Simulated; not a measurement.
# Eu3Ga3SnNi4, revPBE: a self-consistent calculation at fixed positions

Program: an electronic-structure code (development build), plane waves with its own PAW datasets. The cell is a crystal's, with a point defect. It was generated, and needn't be a real material.

## Input

Lengths are in Å, energies in eV and positions fractional. Keys for the starting density, mixing and convergence are left out.

```yaml
crystal:
  lattice:
    - [-3.757164, 3.757594, 3.743388]
    - [3.758625, -3.751139, 3.738394]
    - [3.749953, 3.743928, -3.736933]
  atoms:
    - { symbol: Eu, position: [0.992793, 0.481751, 0.49917] }
    - { symbol: Eu, position: [0.485166, 0.996067, 0.506331] }
    - { symbol: Eu, position: [0.500819, 0.498914, 0.019409] }
    - { symbol: Ga, position: [0.585248, 0.580907, 0.584194] }
    - { symbol: Sn, position: [0.42849, 0.993498, 0.990453] }
    - { symbol: Ga, position: [0.975917, 0.985809, 0.405622] }
    - { symbol: Ga, position: [0.037751, 0.429782, 0.034095] }
    - { symbol: Ni, position: [0.229358, 0.240114, 0.219761] }
    - { symbol: Ni, position: [0.763211, 0.983864, 0.989891] }
    - { symbol: Ni, position: [0.994712, 0.997942, 0.752825] }
    - { symbol: Ni, position: [0.987411, 0.755676, 0.990233] }
kpoints:
  mp_grid: { grid: [4, 4, 4], shift: [0.5, 0.5, 0.0] }
magnetization:
  spin_polarized: false
scf:
  occupations: { method: gaussian, width: 0.059 }
  lower_state_search: "off"
hamiltonian:
  pseudopotentials: { kind: paw }
  xc: revpbe
basis:
  ecutwfc: 420
```

## Result

- Free energy: -67070.5115 eV per cell, -6097.3192 eV per atom (its zero depends on the PAW datasets)
- Energy extrapolated to zero smearing: -67070.4494 eV per cell
- Valence electrons: 176
- k-points at the start of the run: 32
- Spin: not polarised

Electrons near each atom are the smooth valence density's integral over a sphere (radii in Å: Eu 1.40, Ga 1.40, Sn 1.40, Ni 1.38). The spheres may overlap, only waves up to 11 Å⁻¹ are summed, and the values aren't ionic charges.

| Atom | Electrons |
|---|---|
| Eu 1 | 14.81 |
| Eu 2 | 14.79 |
| Eu 3 | 14.82 |
| Ga 4 | 12.15 |
| Sn 5 | 12.56 |
| Ga 6 | 12.21 |
| Ga 7 | 12.19 |
| Ni 8 | 17.81 |
| Ni 9 | 18.02 |
| Ni 10 | 17.83 |
| Ni 11 | 17.73 |

Long-wave Fourier components of the smooth valence density, as its integral over the cell times exp(-iG·r), in electrons:

| h k l | d, Å | Re | Im |
|---|---|---|---|
| 1 -1 0 | 5.312 | 27.2 | 4.10 |
| 1 0 0 | 5.302 | 24.6 | 1.18 |
| 0 0 1 | 5.302 | 25.6 | -1.22 |
| 0 1 0 | 5.301 | 23.2 | 2.74 |
| 1 0 -1 | 5.299 | 24.0 | -1.03 |
| 0 1 -1 | 5.293 | 24.9 | -4.13 |
| 1 -1 -1 | 3.754 | 5.08 | 2.62 |
| 1 -1 1 | 3.751 | 10.6 | 1.37 |
| 1 1 -1 | 3.741 | -0.71 | 5.36 |
| 2 -1 -1 | 3.066 | -6.68 | -11.2 |
| 2 -1 0 | 3.065 | -3.15 | -0.26 |
| 1 -2 0 | 3.064 | -8.84 | 7.31 |
| 0 1 1 | 3.062 | -13.1 | 14.0 |
| 1 -2 1 | 3.062 | -10.4 | 12.5 |

This state isn't known to be the ground state.
